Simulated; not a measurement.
# CoO2H, HSE06: a self-consistent calculation at fixed positions

Program: an electronic-structure code (development build), plane waves with its own PAW datasets. The cell is strained, with displaced atoms. It was generated, and needn't be a real material.

## Input

Lengths are in Å, energies in eV and positions fractional. Keys for the starting density, mixing and convergence are left out.

```yaml
crystal:
  lattice:
    - [2.81762, -0.007882, 0.011891]
    - [-1.415636, 2.45994, 0.042555]
    - [-1.39254, 0.909955, 4.336597]
  atoms:
    - { symbol: Co, position: [0.986601, 0.984015, 0.039117], spin: 3.0 }
    - { symbol: O, position: [0.375151, 0.660052, 0.175015] }
    - { symbol: O, position: [0.600605, 0.397977, 0.788939] }
    - { symbol: H, position: [0.481376, 0.494174, 0.486551] }
kpoints:
  mp_grid: { grid: [5, 5, 3], shift: [0, 0, 0] }
magnetization:
  spin_polarized: true
scf:
  occupations: { method: fermi_dirac }
hamiltonian:
  pseudopotentials: { kind: paw }
  xc: hse06
basis:
  ecutwfc: 420
```

## Result

The hybrid ran on the mesh above. Its free energy and density were then corrected to a 7×7×4 mesh, by adding the change that a PBE run showed between the two meshes.

- Free energy: -6271.9917 eV per cell, -1567.9979 eV per atom (its zero depends on the PAW datasets)
- Valence electrons: 30
- k-points at the start of the run: 38
- Spin: collinear, with every site's spin moment under 0.01 μB

Electrons near each atom are the smooth valence density's integral over a sphere (radii in Å: Co 1.39, O 0.95, H 0.66). The spheres may overlap, only waves up to 11 Å⁻¹ are summed, and the values aren't ionic charges.

| Atom | Electrons |
|---|---|
| Co 1 | 19.06 |
| O 2 | 6.08 |
| O 3 | 5.77 |
| H 4 | 0.62 |

Long-wave Fourier components of the smooth valence density, as the integral over the cell of the density times exp(-iG·r), in electrons:

| h k l | d, Å | Re | Im |
|---|---|---|---|
| 0 0 1 | 4.324 | 16.8 | -3.06 |
| 1 -1 -1 | 2.413 | 3.46 | 1.53 |
| 1 0 0 | 2.408 | 4.89 | 0.41 |
| 0 1 0 | 2.394 | 5.49 | 2.06 |
| 0 1 1 | 2.327 | 14.3 | -1.72 |
| 1 -1 0 | 2.282 | 11.3 | -0.01 |
| 1 0 -1 | 2.261 | 12.8 | 3.30 |
| 0 0 2 | 2.162 | 4.26 | -5.89 |
| 1 0 1 | 1.974 | 4.50 | -2.43 |
| 1 -1 -2 | 1.966 | 4.64 | 4.15 |
| 0 1 -1 | 1.921 | 3.83 | 4.64 |
| 0 1 2 | 1.820 | 13.1 | -3.19 |
| 1 -1 1 | 1.770 | 12.4 | -0.50 |
| 1 0 -2 | 1.753 | 11.7 | 3.87 |

This state isn't known to be the ground state. A hybrid can settle in a wrong state on a partly filled d or f shell, so these values are doubtful.
